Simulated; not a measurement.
# Sm2Te2, PBE: a self-consistent calculation at fixed positions

Program: an electronic-structure code (development build), plane waves with its own PAW datasets. The cell is a known structure type with other elements put in, at an estimated volume. It was generated, and needn't be a real material.

## Input

Lengths are in Å, energies in eV and positions fractional. Keys for the starting density, mixing and convergence are left out.

```yaml
crystal:
  lattice:
    - [6.70955163, 3.35477581, 3.35477581]
    - [3.35477581, 6.70955163, 3.35477581]
    - [3.35477581, 3.35477581, 6.70955163]
  symmetry: { detect: false, time_reversal: true }
  atoms:
    - { symbol: Sm, position: [0.0, 0.0, 0.0], spin: 6.0 }
    - { symbol: Sm, position: [0.5, 0.5, 0.5], spin: 6.0 }
    - { symbol: Te, position: [0.25, 0.25, 0.25] }
    - { symbol: Te, position: [0.75, 0.75, 0.75] }
kpoints:
  mp_grid: { grid: [5, 5, 5], shift: [0.5, 0.5, 0.5] }
magnetization:
  spin_polarized: true
scf:
  occupations: { method: fermi_dirac }
hamiltonian:
  pseudopotentials: { kind: paw }
  xc: pbe
basis:
  ecutwfc: 420
```

## Result

- Free energy: -30455.7012 eV per cell, -7613.9253 eV per atom (its zero depends on the PAW datasets)
- Energy extrapolated to zero smearing: -30455.4535 eV per cell
- Valence electrons: 64
- k-points at the start of the run: 63
- Spin: collinear
- Total spin moment of the cell: about 11.9 μB

Electrons near each atom are the smooth valence density's integral over a sphere (radii in Å: Sm 1.40, Te 1.40). The spheres may overlap, only waves up to 11 Å⁻¹ are summed, and the values aren't ionic charges. The spin moments are the program's own, from other spheres that don't overlap.

| Atom | Electrons | Spin moment, μB |
|---|---|---|
| Sm 1 | 13.69 | 5.83 |
| Sm 2 | 13.69 | 5.83 |
| Te 3 | 14.19 | -0.06 |
| Te 4 | 14.19 | -0.06 |

Long-wave Fourier components of the smooth valence density, as its integral over the cell times exp(-iG·r), in electrons:

| h k l | d, Å | Re | Im |
|---|---|---|---|
| 0 1 1 | 3.874 | -1.44 | 0.00 |
| 1 0 1 | 3.874 | -1.45 | 0.00 |
| 1 1 0 | 3.874 | -1.45 | 0.00 |
| 2 2 2 | 3.874 | -1.45 | 0.00 |
| 1 1 2 | 3.355 | 40.0 | 0.00 |
| 1 2 1 | 3.355 | 40.0 | 0.00 |
| 2 1 1 | 3.355 | 40.0 | 0.00 |
| 0 1 -1 | 2.372 | 28.3 | 0.00 |
| 1 0 -1 | 2.372 | 28.3 | 0.00 |
| 1 -1 0 | 2.372 | 28.3 | 0.00 |
| 3 2 3 | 2.372 | 28.3 | 0.00 |
| 3 3 2 | 2.372 | 28.3 | 0.00 |
| 2 3 3 | 2.372 | 28.4 | 0.00 |
| 0 0 2 | 2.023 | -1.22 | 0.00 |

This state isn't known to be the ground state. An open f shell has many self-consistent states, and a run often ends in a higher one.
